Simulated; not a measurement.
# CH2F2, a composed functional: a self-consistent calculation at fixed positions

Program: an electronic-structure code (development build), plane waves with its own PAW datasets. The system is an isolated atom, molecule or cluster in a periodic box.

## Input

Lengths are in Å, energies in eV and positions fractional. Keys for the starting density, mixing and convergence are left out.

```yaml
crystal:
  lattice:
    - [13.269468, 0.0, 0.0]
    - [0.0, 13.050586, 0.0]
    - [0.0, 0.0, 13.206983]
  atoms:
    - { symbol: C, position: [0.489998019, 0.4968623, 0.502754708] }
    - { symbol: H, position: [0.430584405, 0.449202386, 0.469419144] }
    - { symbol: F, position: [0.517198402, 0.5621939, 0.432621592] }
    - { symbol: F, position: [0.569415595, 0.4378061, 0.527629396] }
    - { symbol: H, position: [0.461621238, 0.534691597, 0.567378408] }
kpoints:
  mp_grid: { grid: [1, 1, 1], shift: [0, 0, 0] }
magnetization:
  spin_polarized: false
scf:
  occupations: { method: fixed }
hamiltonian:
  pseudopotentials: { kind: paw }
  xc:
    exchange: pbe
    correlation: pbe
    exx: [{ coeff: 0.252, omega: 0.606 }, { coeff: 0.126 }]
basis:
  ecutwfc: 420
```

## Result

- Free energy: -1898.3119 eV per cell, -379.6624 eV per atom (its zero depends on the PAW datasets)
- Valence electrons: 20
- k-points at the start of the run: 1
- Spin: not polarised

Electrons near each atom are the smooth valence density's integral over a sphere (radii in Å: C 1.06, H 0.66, F 0.96). The spheres may overlap, only waves up to 11 Å⁻¹ are summed, and the values aren't ionic charges.

| Atom | Electrons |
|---|---|
| C 1 | 5.50 |
| H 2 | 0.90 |
| F 3 | 6.93 |
| F 4 | 6.88 |
| H 5 | 0.95 |

Long-wave Fourier components of the smooth valence density, as its integral over the cell times exp(-iG·r), in electrons:

| h k l | d, Å | Re | Im |
|---|---|---|---|
| 1 0 0 | 13.270 | -18.8 | 2.92 |
| 0 0 1 | 13.207 | -18.8 | -1.42 |
| 0 1 0 | 13.051 | -18.5 | -0.17 |
| 1 0 1 | 9.361 | 17.5 | -1.30 |
| 1 0 -1 | 9.361 | 17.8 | -4.28 |
| 1 1 0 | 9.305 | 18.1 | -2.71 |
| 1 -1 0 | 9.305 | 16.6 | -2.54 |
| 0 1 1 | 9.283 | 18.8 | 1.64 |
| 0 1 -1 | 9.283 | 15.9 | -0.90 |
| 1 1 1 | 7.606 | -18.3 | 1.40 |
| 1 1 -1 | 7.606 | -15.9 | 3.38 |
| 1 -1 1 | 7.606 | -14.0 | 0.94 |
| 1 -1 -1 | 7.606 | -17.1 | 4.31 |
| 2 0 0 | 6.635 | 15.6 | -5.13 |

This state isn't known to be the ground state.
